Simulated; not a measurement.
# Ge2Tm, r2SCAN: a self-consistent calculation at fixed positions

Program: an electronic-structure code (development build), plane waves with its own PAW datasets. The cell is a known structure type with other elements put in, at an estimated volume. It was generated, and needn't be a real material.

## Input

Lengths are in Å, energies in eV and positions fractional. Keys for the starting density, mixing and convergence are left out.

```yaml
crystal:
  lattice:
    - [3.841083, 0.0, 0.0]
    - [-1.920542, 3.32648, 0.0]
    - [0.0, 0.0, 4.157768]
  atoms:
    - { symbol: Ge, position: [0.3333, 0.6667, 0.5] }
    - { symbol: Ge, position: [0.6666, 0.3333, 0.5] }
    - { symbol: Tm, position: [0.0, 0.0, 0.0] }
kpoints:
  mp_grid: { grid: [5, 5, 4], shift: [0.0, 0.0, 0.5] }
magnetization:
  spin_polarized: false
scf:
  occupations: { method: fermi_dirac }
  lower_state_search: standard
hamiltonian:
  pseudopotentials: { kind: paw }
  xc: r2scan
basis:
  ecutwfc: 500
```

## Result

- Free energy: -21528.3253 eV per cell, -7176.1084 eV per atom (its zero depends on the PAW datasets)
- Energy extrapolated to zero smearing: -21528.2080 eV per cell
- Valence electrons: 51
- k-points at the start of the run: 18
- Spin: not polarised

Electrons near each atom are the smooth valence density's integral over a sphere (radii in Å: Ge 1.40, Tm 1.40). The spheres may overlap, only waves up to 11 Å⁻¹ are summed, and the values aren't ionic charges.

| Atom | Electrons |
|---|---|
| Ge 1 | 13.72 |
| Ge 2 | 13.72 |
| Tm 3 | 21.07 |

Long-wave Fourier components of the smooth valence density, as the integral over the cell of the density times exp(-iG·r), in electrons:

| h k l | d, Å | Re | Im |
|---|---|---|---|
| 0 0 1 | 4.158 | -4.13 | 0.00 |
| 0 1 0 | 3.326 | 6.41 | 0.00 |
| 1 0 0 | 3.326 | 6.40 | 0.00 |
| 1 -1 0 | 3.326 | 6.40 | 0.00 |
| 0 1 1 | 2.598 | 23.3 | 0.00 |
| 0 1 -1 | 2.598 | 23.3 | 0.00 |
| 1 0 1 | 2.598 | 23.3 | 0.00 |
| 1 0 -1 | 2.598 | 23.3 | 0.00 |
| 1 -1 1 | 2.598 | 23.3 | 0.00 |
| 1 -1 -1 | 2.598 | 23.3 | 0.00 |
| 0 0 2 | 2.079 | 27.0 | 0.00 |
| 1 1 0 | 1.921 | 25.3 | 0.00 |
| 1 -2 0 | 1.921 | 25.3 | 0.00 |
| 2 -1 0 | 1.921 | 25.3 | 0.01 |

This state isn't known to be the ground state. Spin polarisation was switched off, and a magnetic state may lie much lower.
